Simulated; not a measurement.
# Ni4Sb4Fe4, r2SCAN: a self-consistent calculation at fixed positions

Program: an electronic-structure code (development build), plane waves with its own PAW datasets. The cell is a known structure type with other elements put in, at an estimated volume. It was generated, and needn't be a real material.

## Input

Lengths are in Å, energies in eV and positions fractional. Keys for the starting density, mixing and convergence are left out.

```yaml
crystal:
  lattice:
    - [6.293525, 0.0, 0.0]
    - [0.0, 6.293525, 0.0]
    - [0.0, 0.0, 6.293525]
  atoms:
    - { symbol: Ni, position: [0.0, 0.0, 0.0] }
    - { symbol: Ni, position: [0.5, 0.0, 0.5] }
    - { symbol: Ni, position: [0.5, 0.5, 0.0] }
    - { symbol: Ni, position: [0.0, 0.5, 0.5] }
    - { symbol: Sb, position: [0.374, 0.374, 0.374] }
    - { symbol: Sb, position: [0.126, 0.626, 0.874] }
    - { symbol: Sb, position: [0.874, 0.126, 0.626] }
    - { symbol: Sb, position: [0.626, 0.874, 0.126] }
    - { symbol: Fe, position: [0.62, 0.62, 0.62] }
    - { symbol: Fe, position: [0.88, 0.38, 0.12] }
    - { symbol: Fe, position: [0.12, 0.88, 0.38] }
    - { symbol: Fe, position: [0.38, 0.12, 0.88] }
kpoints:
  mp_grid: { grid: [3, 3, 3], shift: [0.0, 0.0, 0.0] }
magnetization:
  spin_polarized: false
scf:
  occupations: { method: cold, width: 0.1404 }
  lower_state_search: "off"
hamiltonian:
  pseudopotentials: { kind: paw }
  xc: r2scan
basis:
  ecutwfc: 500
```

## Result

- Free energy: -67305.7960 eV per cell, -5608.8163 eV per atom (its zero depends on the PAW datasets)
- Energy extrapolated to zero smearing: -67305.8120 eV per cell
- Valence electrons: 196
- k-points at the start of the run: 4
- Spin: not polarised

Electrons near each atom are the smooth valence density's integral over a sphere (radii in Å: Ni 1.38, Sb 1.40, Fe 1.40). The spheres may overlap, only waves up to 11 Å⁻¹ are summed, and the values aren't ionic charges.

| Atom | Electrons |
|---|---|
| Ni 1 | 17.58 |
| Ni 2 | 17.58 |
| Ni 3 | 17.58 |
| Ni 4 | 17.58 |
| Sb 5 | 13.04 |
| Sb 6 | 13.04 |
| Sb 7 | 13.04 |
| Sb 8 | 13.04 |
| Fe 9 | 15.14 |
| Fe 10 | 15.14 |
| Fe 11 | 15.14 |
| Fe 12 | 15.14 |

Long-wave Fourier components of the smooth valence density, as the integral over the cell of the density times exp(-iG·r), in electrons:

| h k l | d, Å | Re | Im |
|---|---|---|---|
| 0 1 1 | 4.450 | 0.00 | -4.14 |
| 0 1 -1 | 4.450 | 0.00 | -4.14 |
| 1 0 1 | 4.450 | 0.00 | -4.14 |
| 1 0 -1 | 4.450 | 0.00 | 4.14 |
| 1 1 0 | 4.450 | 0.00 | -4.14 |
| 1 -1 0 | 4.450 | 0.00 | -4.14 |
| 1 1 1 | 3.634 | 25.4 | -1.36 |
| 1 1 -1 | 3.634 | 25.4 | 1.36 |
| 1 -1 1 | 3.634 | 25.4 | 1.36 |
| 1 -1 -1 | 3.634 | 25.4 | -1.36 |
| 0 0 2 | 3.147 | 58.5 | 0.00 |
| 0 2 0 | 3.147 | 58.5 | 0.00 |
| 2 0 0 | 3.147 | 58.5 | 0.00 |
| 0 1 2 | 2.814 | 0.00 | 8.53 |

This state isn't known to be the ground state. Spin polarisation was switched off, and a magnetic state may lie much lower.
